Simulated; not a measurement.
# ZrRb2Cl6, B3LYP: a self-consistent calculation at fixed positions

Program: an electronic-structure code (development build), plane waves with its own PAW datasets. The cell matches entry 1010195 of the Crystallography Open Database, at 1.013 times its volume per atom.

## Input

Lengths are in Å, energies in eV and positions fractional. Keys for the starting density, mixing and convergence are left out.

```yaml
crystal:
  lattice:
    - [0.0, 5.1103, 5.1103]
    - [5.1103, 0.0, 5.1103]
    - [5.1103, 5.1103, 0.0]
  atoms:
    - { symbol: Zr, position: [0.0, 0.0, 0.0] }
    - { symbol: Rb, position: [0.25, 0.25, 0.25] }
    - { symbol: Rb, position: [0.75, 0.75, 0.75] }
    - { symbol: Cl, position: [0.76, 0.24, 0.24] }
    - { symbol: Cl, position: [0.24, 0.76, 0.24] }
    - { symbol: Cl, position: [0.24, 0.76, 0.76] }
    - { symbol: Cl, position: [0.76, 0.24, 0.76] }
    - { symbol: Cl, position: [0.24, 0.24, 0.76] }
    - { symbol: Cl, position: [0.76, 0.76, 0.24] }
kpoints:
  mp_grid: { grid: [2, 2, 2], shift: [0, 0, 0] }
magnetization:
  spin_polarized: false
scf:
  occupations: { method: fermi_dirac, width: 0.0566 }
hamiltonian:
  pseudopotentials: { kind: paw }
  xc: b3lyp
basis:
  ecutwfc: 420
```

## Result

The hybrid ran on the mesh above. Its free energy and density were then corrected to a 3×3×3 mesh, by adding the change that a BLYP run showed between the two meshes.

- Free energy: -17281.7762 eV per cell, -1920.1974 eV per atom (its zero depends on the PAW datasets)
- Valence electrons: 72
- k-points at the start of the run: 3
- Spin: not polarised

Electrons near each atom are the smooth valence density's integral over a sphere (radii in Å: Zr 1.40, Rb 1.40, Cl 1.28). The spheres may overlap, only waves up to 11 Å⁻¹ are summed, and the values aren't ionic charges.

| Atom | Electrons |
|---|---|
| Zr 1 | 9.96 |
| Rb 2 | 7.43 |
| Rb 3 | 7.43 |
| Cl 4 | 6.27 |
| Cl 5 | 6.27 |
| Cl 6 | 6.27 |
| Cl 7 | 6.27 |
| Cl 8 | 6.27 |
| Cl 9 | 6.27 |

Long-wave Fourier components of the smooth valence density, as its integral over the cell times exp(-iG·r), in electrons:

| h k l | d, Å | Re | Im |
|---|---|---|---|
| 0 0 1 | 5.901 | 11.6 | 0.00 |
| 0 1 0 | 5.901 | 11.6 | 0.00 |
| 1 0 0 | 5.901 | 11.6 | 0.00 |
| 1 1 1 | 5.901 | 11.6 | 0.00 |
| 0 1 1 | 5.110 | 7.06 | 0.00 |
| 1 0 1 | 5.110 | 7.06 | 0.00 |
| 1 1 0 | 5.110 | 7.06 | 0.00 |
| 0 1 -1 | 3.614 | 8.41 | 0.00 |
| 1 0 -1 | 3.614 | 8.41 | 0.00 |
| 1 1 2 | 3.614 | 8.41 | 0.00 |
| 1 -1 0 | 3.614 | 8.41 | 0.00 |
| 1 2 1 | 3.614 | 8.41 | 0.00 |
| 2 1 1 | 3.614 | 8.41 | 0.00 |
| 0 1 2 | 3.082 | 5.44 | 0.00 |

This state isn't known to be the ground state.
